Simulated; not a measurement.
# Cd2Cl4, a composed functional: a self-consistent calculation at fixed positions

Program: an electronic-structure code (development build), plane waves with its own PAW datasets. The cell is strained, with displaced atoms. It was generated, and needn't be a real material.

## Input

Lengths are in Å, energies in eV and positions fractional. Keys for the starting density, mixing and convergence are left out.

```yaml
crystal:
  lattice:
    - [-5.071197, -3.930785, 0.15777]
    - [0.110283, 2.162748, -3.425516]
    - [2.3428, -5.469845, -3.387661]
  atoms:
    - { symbol: Cd, position: [0.991624, 0.003176, 0.002188] }
    - { symbol: Cd, position: [0.002607, 0.494729, 0.495545] }
    - { symbol: Cl, position: [0.242362, 0.62397, 0.132087] }
    - { symbol: Cl, position: [0.252828, 0.12587, 0.614474] }
    - { symbol: Cl, position: [0.761283, 0.880687, 0.373543] }
    - { symbol: Cl, position: [0.745701, 0.369094, 0.876411] }
kpoints:
  mp_grid: { grid: [3, 5, 3], shift: [0.0, 0.0, 0.5] }
magnetization:
  spin_polarized: false
scf:
  occupations: { method: cold, width: 0.2869 }
  lower_state_search: "off"
hamiltonian:
  pseudopotentials: { kind: paw }
  xc:
    exchange: { pbe: { weight: 1.0, kappa: 1.158, mu: 0.2475 } }
    correlation: pbe
basis:
  ecutwfc: 420
```

## Result

- Free energy: -20924.8949 eV per cell, -3487.4825 eV per atom (its zero depends on the PAW datasets)
- Energy extrapolated to zero smearing: -20924.8949 eV per cell
- Valence electrons: 68
- k-points at the start of the run: 23
- Spin: not polarised

Electrons near each atom are the smooth valence density's integral over a sphere (radii in Å: Cd 1.40, Cl 1.28). The spheres may overlap, only waves up to 11 Å⁻¹ are summed, and the values aren't ionic charges.

| Atom | Electrons |
|---|---|
| Cd 1 | 18.48 |
| Cd 2 | 18.52 |
| Cl 3 | 6.21 |
| Cl 4 | 6.19 |
| Cl 5 | 6.22 |
| Cl 6 | 6.19 |

Long-wave Fourier components of the smooth valence density, as its integral over the cell times exp(-iG·r), in electrons:

| h k l | d, Å | Re | Im |
|---|---|---|---|
| 0 0 1 | 6.675 | -0.40 | -1.32 |
| 1 0 0 | 5.815 | 35.5 | 0.61 |
| 1 0 1 | 4.967 | -0.52 | 0.33 |
| 1 0 -1 | 3.968 | 0.18 | 2.74 |
| 1 -1 0 | 3.893 | -0.12 | 1.61 |
| 0 1 0 | 3.753 | 0.20 | -1.08 |
| 1 -1 1 | 3.456 | 28.7 | 0.54 |
| 0 1 1 | 3.397 | 28.7 | 0.39 |
| 0 0 2 | 3.337 | 28.7 | 0.45 |
| 1 -1 -1 | 3.277 | 12.4 | 0.28 |
| 1 0 2 | 3.221 | 12.6 | 0.80 |
| 0 1 -1 | 3.158 | 12.6 | 0.06 |
| 2 0 1 | 2.914 | 0.28 | 0.78 |
| 2 0 0 | 2.907 | 13.0 | 1.05 |

This state isn't known to be the ground state.
